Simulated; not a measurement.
# BiN2Th2, PBE: a self-consistent calculation at fixed positions

Program: an electronic-structure code (development build), plane waves with its own PAW datasets. The cell matches entry 2106253 of the Crystallography Open Database, at 1.020 times its volume per atom.

## Input

Lengths are in Å, energies in eV and positions fractional. Keys for the starting density, mixing and convergence are left out.

```yaml
crystal:
  lattice:
    - [0.0, 4.102219, 0.0]
    - [4.102219, 0.0, 0.0]
    - [2.051109, 2.051109, -6.855487]
  atoms:
    - { symbol: Bi, position: [0.0, 0.0, 0.0] }
    - { symbol: "N", position: [0.25, 0.75, 0.5] }
    - { symbol: "N", position: [0.75, 0.25, 0.5] }
    - { symbol: Th, position: [0.344, 0.344, 0.312] }
    - { symbol: Th, position: [0.656, 0.656, 0.688] }
kpoints:
  mp_grid: { grid: [5, 5, 3], shift: [0.0, 0.0, 0.5] }
magnetization:
  spin_polarized: false
scf:
  occupations: { method: fermi_dirac }
  lower_state_search: "off"
hamiltonian:
  pseudopotentials: { kind: paw }
  xc: pbe
basis:
  ecutwfc: 420
```

## Result

- Free energy: -39638.8558 eV per cell, -7927.7712 eV per atom (its zero depends on the PAW datasets)
- Energy extrapolated to zero smearing: -39638.8241 eV per cell
- Valence electrons: 49
- k-points at the start of the run: 24
- Spin: not polarised

Electrons near each atom are the smooth valence density's integral over a sphere (radii in Å: Bi 1.40, N 1.02, Th 1.40). The spheres may overlap, only waves up to 11 Å⁻¹ are summed, and the values aren't ionic charges.

| Atom | Electrons |
|---|---|
| Bi 1 | 12.92 |
| N 2 | 4.87 |
| N 3 | 4.87 |
| Th 4 | 8.59 |
| Th 5 | 8.59 |

Long-wave Fourier components of the smooth valence density, as its integral over the cell times exp(-iG·r), in electrons:

| h k l | d, Å | Re | Im |
|---|---|---|---|
| 0 0 1 | 6.856 | -3.66 | 0.00 |
| 0 1 1 | 3.930 | 3.56 | 0.00 |
| 1 0 1 | 3.930 | 3.56 | 0.00 |
| 0 1 0 | 3.930 | 3.56 | 0.00 |
| 1 0 0 | 3.930 | 3.56 | 0.00 |
| 0 0 2 | 3.428 | 9.86 | 0.00 |
| 0 1 2 | 3.053 | 15.9 | 0.00 |
| 1 0 2 | 3.053 | 15.9 | 0.00 |
| 0 1 -1 | 3.053 | 15.9 | 0.00 |
| 1 0 -1 | 3.053 | 15.9 | 0.00 |
| 1 1 1 | 2.901 | 7.94 | 0.00 |
| 1 -1 0 | 2.901 | 7.94 | 0.00 |
| 1 1 0 | 2.671 | 10.9 | 0.00 |
| 1 1 2 | 2.671 | 10.9 | 0.00 |

This state isn't known to be the ground state.
